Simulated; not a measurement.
# Cr2Te6, LDA with spin-orbit coupling: a self-consistent calculation at fixed positions

Program: an electronic-structure code (development build), plane waves with its own PAW datasets. The cell is a known structure type with other elements put in, at an estimated volume. It was generated, and needn't be a real material.

## Input

Lengths are in Å, energies in eV and positions fractional. Keys for the starting density, mixing and convergence are left out.

```yaml
crystal:
  lattice:
    - [6.550723, 0.0, 0.0]
    - [-3.275361, 5.673096, 0.0]
    - [-3.275361, 1.891032, 5.946338]
  atoms:
    - { symbol: Cr, position: [0.0, 0.0, 0.0] }
    - { symbol: Cr, position: [0.5, 0.5, 0.5] }
    - { symbol: Te, position: [0.8838, 0.75, 0.75] }
    - { symbol: Te, position: [0.25, 0.3838, 0.75] }
    - { symbol: Te, position: [0.6162, 0.1162, 0.75] }
    - { symbol: Te, position: [0.1162, 0.25, 0.25] }
    - { symbol: Te, position: [0.75, 0.6162, 0.25] }
    - { symbol: Te, position: [0.3838, 0.8838, 0.25] }
kpoints:
  mp_grid: { grid: [4, 4, 3], shift: [0.5, 0.5, 0.5] }
magnetization:
  noncollinear: true
  spin_orbit: true
scf:
  occupations: { method: fermi_dirac }
hamiltonian:
  pseudopotentials: { kind: paw_fr }
  xc: lda
basis:
  ecutwfc: 420
```

## Result

- Free energy: -47623.7446 eV per cell, -5952.9681 eV per atom (its zero depends on the PAW datasets)
- Energy extrapolated to zero smearing: -47623.5944 eV per cell
- Valence electrons: 124
- k-points at the start of the run: 16
- Spin: spinor wavefunctions, with every site's spin moment under 0.01 μB

Electrons near each atom are the smooth valence density's integral over a sphere (radii in Å: Cr 1.40, Te 1.40). The spheres may overlap, only waves up to 11 Å⁻¹ are summed, and the values aren't ionic charges.

| Atom | Electrons |
|---|---|
| Cr 1 | 13.72 |
| Cr 2 | 13.72 |
| Te 3 | 14.08 |
| Te 4 | 14.08 |
| Te 5 | 14.08 |
| Te 6 | 14.08 |
| Te 7 | 14.08 |
| Te 8 | 14.08 |

Long-wave Fourier components of the smooth valence density, as its integral over the cell times exp(-iG·r), in electrons:

| h k l | d, Å | Re | Im |
|---|---|---|---|
| 0 1 1 | 4.787 | 31.9 | 0.00 |
| 1 0 -1 | 4.787 | 31.9 | 0.00 |
| 1 -1 0 | 4.787 | 31.9 | 0.00 |
| 0 1 -1 | 3.506 | 13.6 | 0.00 |
| 1 0 1 | 3.506 | 13.6 | 0.00 |
| 1 -1 -2 | 3.506 | 13.6 | 0.00 |
| 1 1 0 | 3.275 | -9.17 | 0.00 |
| 1 -2 -1 | 3.275 | -9.17 | 0.00 |
| 2 -1 -1 | 3.275 | -9.17 | 0.00 |
| 0 0 2 | 2.973 | -37.1 | 0.00 |
| 1 1 -1 | 2.869 | 44.6 | 0.00 |
| 1 -2 -2 | 2.869 | 44.6 | 0.00 |
| 1 1 1 | 2.869 | -44.6 | 0.00 |
| 1 -2 0 | 2.869 | -44.6 | 0.00 |

This state isn't known to be the ground state.
